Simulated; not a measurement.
# C3N2SeOH3F3, BLYP: a self-consistent calculation at fixed positions

Program: an electronic-structure code (development build), plane waves with its own PAW datasets. The system is an isolated atom, molecule or cluster in a periodic box.

## Input

Lengths are in Å, energies in eV and positions fractional. Keys for the starting density, mixing and convergence are left out.

```yaml
crystal:
  lattice:
    - [10.681002, 0.0, 0.0]
    - [0.0, 11.678507, 0.0]
    - [0.0, 0.0, 11.9684]
  atoms:
    - { symbol: C, position: [0.517526171, 0.487959855, 0.499089246] }
    - { symbol: C, position: [0.489869462, 0.440718143, 0.38995771] }
    - { symbol: "N", position: [0.41835115, 0.522763953, 0.322123411] }
    - { symbol: Se, position: [0.513992379, 0.655883007, 0.306058968] }
    - { symbol: C, position: [0.533691695, 0.402929774, 0.600957941] }
    - { symbol: O, position: [0.526895568, 0.68634379, 0.457778339] }
    - { symbol: "N", position: [0.529211177, 0.589317476, 0.525113089] }
    - { symbol: H, position: [0.566548175, 0.41929438, 0.344901062] }
    - { symbol: H, position: [0.433415969, 0.362725448, 0.401010767] }
    - { symbol: H, position: [0.342948747, 0.535297266, 0.365524713] }
    - { symbol: F, position: [0.456711558, 0.31365621, 0.586550207] }
    - { symbol: F, position: [0.503357138, 0.455428172, 0.693941032] }
    - { symbol: F, position: [0.657051253, 0.371781612, 0.607743596] }
kpoints:
  mp_grid: { grid: [1, 1, 1], shift: [0.0, 0.0, 0.0] }
magnetization:
  spin_polarized: false
scf:
  occupations: { method: fermi_dirac, width: 0.0471 }
  lower_state_search: "off"
hamiltonian:
  pseudopotentials: { kind: paw }
  xc: blyp
basis:
  ecutwfc: 420
```

## Result

- Free energy: -10049.3382 eV per cell, -773.0260 eV per atom (its zero depends on the PAW datasets)
- Energy extrapolated to zero smearing: -10049.3382 eV per cell
- Valence electrons: 68
- k-points at the start of the run: 1
- Spin: not polarised

Electrons near each atom are the smooth valence density's integral over a sphere (radii in Å: C 1.06, N 1.02, Se 1.40, O 0.95, H 0.66, F 0.96). The spheres may overlap, only waves up to 11 Å⁻¹ are summed, and the values aren't ionic charges.

| Atom | Electrons |
|---|---|
| C 1 | 5.09 |
| C 2 | 4.92 |
| N 3 | 5.36 |
| Se 4 | 15.35 |
| C 5 | 5.70 |
| O 6 | 5.77 |
| N 7 | 5.55 |
| H 8 | 0.99 |
| H 9 | 0.87 |
| H 10 | 1.07 |
| F 11 | 6.86 |
| F 12 | 6.89 |
| F 13 | 6.82 |

Long-wave Fourier components of the smooth valence density, as its integral over the cell times exp(-iG·r), in electrons:

| h k l | d, Å | Re | Im |
|---|---|---|---|
| 0 0 1 | 11.968 | -43.4 | -7.52 |
| 0 1 0 | 11.678 | -46.7 | 3.59 |
| 1 0 0 | 10.681 | -60.8 | 5.07 |
| 0 1 1 | 8.359 | 50.4 | 4.91 |
| 0 1 -1 | 8.359 | 8.29 | -2.61 |
| 1 0 1 | 7.969 | 33.9 | 3.74 |
| 1 0 -1 | 7.969 | 43.0 | -12.6 |
| 1 1 0 | 7.882 | 42.4 | -8.67 |
| 1 -1 0 | 7.882 | 40.9 | 2.53 |
| 1 1 1 | 6.583 | -40.7 | 2.37 |
| 1 1 -1 | 6.583 | -12.0 | 4.93 |
| 1 -1 1 | 6.583 | -2.25 | -4.24 |
| 1 -1 -1 | 6.583 | -48.6 | 9.16 |
| 0 0 2 | 5.984 | -0.39 | 0.29 |

This state isn't known to be the ground state.
